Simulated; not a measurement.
# Ga4Pd8, PBEsol with spin-orbit coupling: a self-consistent calculation at fixed positions

Program: an electronic-structure code (development build), plane waves with its own PAW datasets. The cell is a known structure type with other elements put in, at an estimated volume. It was generated, and needn't be a real material.

## Input

Lengths are in Å, energies in eV and positions fractional. Keys for the starting density, mixing and convergence are left out.

```yaml
crystal:
  lattice:
    - [3.060133, 0.0, 0.0]
    - [1.530067, -8.620316, 0.0]
    - [0.0, 0.0, -6.695178]
  atoms:
    - { symbol: Ga, position: [0.291, 0.418, 0.229] }
    - { symbol: Ga, position: [0.709, 0.582, 0.729] }
    - { symbol: Pd, position: [0.321, 0.358, 0.594] }
    - { symbol: Pd, position: [0.679, 0.642, 0.094] }
    - { symbol: Pd, position: [0.465, 0.07, 0.0] }
    - { symbol: Pd, position: [0.535, 0.93, 0.5] }
    - { symbol: Ga, position: [0.061, 0.878, 0.193] }
    - { symbol: Ga, position: [0.939, 0.122, 0.693] }
    - { symbol: Pd, position: [0.171, 0.658, 0.452] }
    - { symbol: Pd, position: [0.829, 0.342, 0.952] }
    - { symbol: Pd, position: [0.088, 0.824, 0.82] }
    - { symbol: Pd, position: [0.912, 0.176, 0.32] }
kpoints:
  mp_grid: { grid: [6, 2, 3], shift: [0.0, 0.5, 0.0] }
magnetization:
  noncollinear: true
  spin_orbit: true
scf:
  occupations: { method: fermi_dirac }
hamiltonian:
  pseudopotentials: { kind: paw_fr }
  xc: pbesol
basis:
  ecutwfc: 420
```

## Result

- Free energy: -70249.3723 eV per cell, -5854.1144 eV per atom (its zero depends on the PAW datasets)
- Energy extrapolated to zero smearing: -70249.2913 eV per cell
- Valence electrons: 196
- k-points at the start of the run: 12
- Spin: spinor wavefunctions, with every site's spin moment under 0.01 μB

Electrons near each atom are the smooth valence density's integral over a sphere (radii in Å: Ga 1.40, Pd 1.40). The spheres may overlap, only waves up to 11 Å⁻¹ are summed, and the values aren't ionic charges.

| Atom | Electrons |
|---|---|
| Ga 1 | 12.37 |
| Ga 2 | 12.37 |
| Pd 3 | 17.44 |
| Pd 4 | 17.44 |
| Pd 5 | 17.42 |
| Pd 6 | 17.42 |
| Ga 7 | 12.35 |
| Ga 8 | 12.35 |
| Pd 9 | 17.51 |
| Pd 10 | 17.51 |
| Pd 11 | 17.39 |
| Pd 12 | 17.39 |

Long-wave Fourier components of the smooth valence density, as the integral over the cell of the density times exp(-iG·r), in electrons:

| h k l | d, Å | Re | Im |
|---|---|---|---|
| 0 1 0 | 8.620 | 2.41 | 0.00 |
| 0 1 1 | 5.288 | -0.30 | -2.11 |
| 0 1 -1 | 5.288 | 0.30 | -2.11 |
| 0 2 0 | 4.310 | -4.83 | 0.00 |
| 0 2 1 | 3.624 | -5.32 | -0.49 |
| 0 2 -1 | 3.624 | 5.32 | -0.49 |
| 0 0 2 | 3.348 | 6.63 | -7.11 |
| 0 1 2 | 3.120 | 3.79 | 10.2 |
| 0 1 -2 | 3.120 | 3.79 | -10.2 |
| 1 1 0 | 3.013 | 10.3 | 0.00 |
| 1 0 0 | 3.013 | 10.3 | 0.00 |
| 0 3 0 | 2.873 | 13.5 | 0.00 |
| 1 0 1 | 2.748 | -7.10 | 20.3 |
| 1 0 -1 | 2.748 | 7.10 | 20.3 |

This state isn't known to be the ground state.
